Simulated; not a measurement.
# BaCo2C2O8, PBE: a self-consistent calculation at fixed positions

Program: an electronic-structure code (development build), plane waves with its own PAW datasets. The cell is a known structure type with other elements put in, then strained and with its atoms displaced. It was generated, and needn't be a real material.

## Input

Lengths are in Å, energies in eV and positions fractional. Keys for the starting density, mixing and convergence are left out.

```yaml
crystal:
  lattice:
    - [4.69328, -0.003763, -0.006047]
    - [-2.349899, 4.068433, 0.011366]
    - [-2.357365, 1.372748, 7.471848]
  atoms:
    - { symbol: Ba, position: [0.002767, 0.996363, 0.000847] }
    - { symbol: Co, position: [0.17627, 0.842794, 0.506772] }
    - { symbol: Co, position: [0.821219, 0.185728, 0.474517] }
    - { symbol: C, position: [0.583597, 0.458598, 0.706029] }
    - { symbol: C, position: [0.441919, 0.590853, 0.299166] }
    - { symbol: O, position: [0.645101, 0.375388, 0.920892] }
    - { symbol: O, position: [0.37896, 0.653088, 0.082328] }
    - { symbol: O, position: [0.590911, 0.160323, 0.668009] }
    - { symbol: O, position: [0.817958, 0.754607, 0.646963] }
    - { symbol: O, position: [0.248974, 0.42192, 0.672839] }
    - { symbol: O, position: [0.428149, 0.855552, 0.32552] }
    - { symbol: O, position: [0.180712, 0.253899, 0.341973] }
    - { symbol: O, position: [0.789856, 0.623158, 0.332501] }
kpoints:
  mp_grid: { grid: [5, 5, 3], shift: [0.0, 0.5, 0.5] }
magnetization:
  spin_polarized: false
scf:
  occupations: { method: fermi_dirac }
  lower_state_search: "off"
hamiltonian:
  pseudopotentials: { kind: paw }
  xc: pbe
basis:
  ecutwfc: 420
```

## Result

- Free energy: -21236.8536 eV per cell, -1633.6041 eV per atom (its zero depends on the PAW datasets)
- Energy extrapolated to zero smearing: -21236.7587 eV per cell
- Valence electrons: 100
- k-points at the start of the run: 38
- Spin: not polarised

Electrons near each atom are the smooth valence density's integral over a sphere (radii in Å: Ba 1.40, Co 1.39, C 1.06, O 0.95). The spheres may overlap, only waves up to 11 Å⁻¹ are summed, and the values aren't ionic charges.

| Atom | Electrons |
|---|---|
| Ba 1 | 7.38 |
| Co 2 | 16.89 |
| Co 3 | 16.70 |
| C 4 | 4.90 |
| C 5 | 4.78 |
| O 6 | 5.57 |
| O 7 | 5.56 |
| O 8 | 5.66 |
| O 9 | 5.91 |
| O 10 | 5.73 |
| O 11 | 5.86 |
| O 12 | 5.75 |
| O 13 | 5.71 |

Long-wave Fourier components of the smooth valence density, as its integral over the cell times exp(-iG·r), in electrons:

| h k l | d, Å | Re | Im |
|---|---|---|---|
| 0 0 1 | 7.466 | -32.9 | -2.18 |
| 1 -1 -1 | 4.005 | 5.50 | 0.00 |
| 0 1 0 | 3.998 | 4.97 | 1.09 |
| 1 0 0 | 3.997 | 2.76 | 1.27 |
| 0 1 1 | 3.827 | -4.00 | -1.40 |
| 1 0 -1 | 3.819 | -4.35 | 0.77 |
| 1 -1 0 | 3.818 | -4.31 | -1.07 |
| 0 0 2 | 3.733 | 18.6 | 2.79 |
| 1 -1 -2 | 3.298 | -16.3 | -1.17 |
| 1 0 1 | 3.288 | -16.4 | -1.26 |
| 0 1 -1 | 3.284 | -17.9 | 2.70 |
| 0 1 2 | 3.017 | 23.2 | 0.31 |
| 1 0 -2 | 3.009 | 21.7 | -2.00 |
| 1 -1 1 | 3.005 | 21.8 | 2.52 |

This state isn't known to be the ground state.
